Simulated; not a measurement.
# Cl8Be4, r2SCAN: a self-consistent calculation at fixed positions

Program: an electronic-structure code (development build), plane waves with its own PAW datasets. The cell is a crystal's, with a point defect. It was generated, and needn't be a real material.

## Input

Lengths are in Å, energies in eV and positions fractional. Keys for the starting density, mixing and convergence are left out.

```yaml
crystal:
  lattice:
    - [-2.749076, -4.693975, 7.631073]
    - [5.141826, -0.036005, -0.142611]
    - [2.466983, 4.867442, 2.557104]
  atoms:
    - { symbol: Cl, position: [0.434817, 0.102033, 0.674835] }
    - { symbol: Cl, position: [0.944908, 0.097664, 0.169208] }
    - { symbol: Cl, position: [0.054846, 0.922408, 0.824755] }
    - { symbol: Cl, position: [0.549222, 0.898165, 0.324921] }
    - { symbol: Cl, position: [0.302561, 0.333671, 0.066561] }
    - { symbol: Cl, position: [0.808167, 0.323539, 0.603781] }
    - { symbol: Be, position: [0.19728, 0.693738, 0.429419] }
    - { symbol: Cl, position: [0.693552, 0.663558, 0.922079] }
    - { symbol: Be, position: [0.132708, 0.00734, 0.131937] }
    - { symbol: Be, position: [0.624618, 0.015617, 0.618095] }
    - { symbol: Cl, position: [0.375099, 7.5e-05, 0.370399] }
    - { symbol: Be, position: [0.865158, 0.002746, 0.884194] }
kpoints:
  mp_grid: { grid: [2, 4, 3], shift: [0.5, 0.5, 0.5] }
magnetization:
  spin_polarized: false
scf:
  occupations: { method: fermi_dirac }
  lower_state_search: "off"
hamiltonian:
  pseudopotentials: { kind: paw }
  xc: r2scan
basis:
  ecutwfc: 500
```

## Result

- Free energy: -9044.3405 eV per cell, -753.6950 eV per atom (its zero depends on the PAW datasets)
- Energy extrapolated to zero smearing: -9044.2696 eV per cell
- Valence electrons: 64
- k-points at the start of the run: 12
- Spin: not polarised

Electrons near each atom are the smooth valence density's integral over a sphere (radii in Å: Cl 1.28, Be 1.31). The spheres may overlap, only waves up to 11 Å⁻¹ are summed, and the values aren't ionic charges.

| Atom | Electrons |
|---|---|
| Cl 1 | 6.46 |
| Cl 2 | 6.37 |
| Cl 3 | 6.33 |
| Cl 4 | 6.51 |
| Cl 5 | 6.46 |
| Cl 6 | 6.38 |
| Be 7 | 1.88 |
| Cl 8 | 6.32 |
| Be 9 | 2.77 |
| Be 10 | 2.54 |
| Cl 11 | 7.02 |
| Be 12 | 2.96 |

Long-wave Fourier components of the smooth valence density, as the integral over the cell of the density times exp(-iG·r), in electrons:

| h k l | d, Å | Re | Im |
|---|---|---|---|
| 1 0 0 | 8.884 | -4.81 | 0.46 |
| 0 0 1 | 5.533 | 2.07 | 0.02 |
| 1 0 -1 | 4.840 | 14.3 | -4.06 |
| 1 -1 0 | 4.586 | 2.00 | -3.43 |
| 1 0 1 | 4.565 | 2.43 | 1.87 |
| 0 1 0 | 4.560 | 17.5 | -4.32 |
| 1 -1 -1 | 4.513 | 11.8 | 2.53 |
| 2 0 0 | 4.442 | 2.72 | 7.32 |
| 0 1 1 | 4.374 | -4.75 | -1.84 |
| 2 -1 -1 | 3.746 | -0.86 | 1.24 |
| 2 -1 0 | 3.717 | 1.68 | 0.30 |
| 1 1 0 | 3.677 | -4.12 | -6.46 |
| 2 0 -1 | 3.579 | -5.60 | -2.31 |
| 1 1 1 | 3.518 | 0.81 | 6.90 |

This state isn't known to be the ground state.
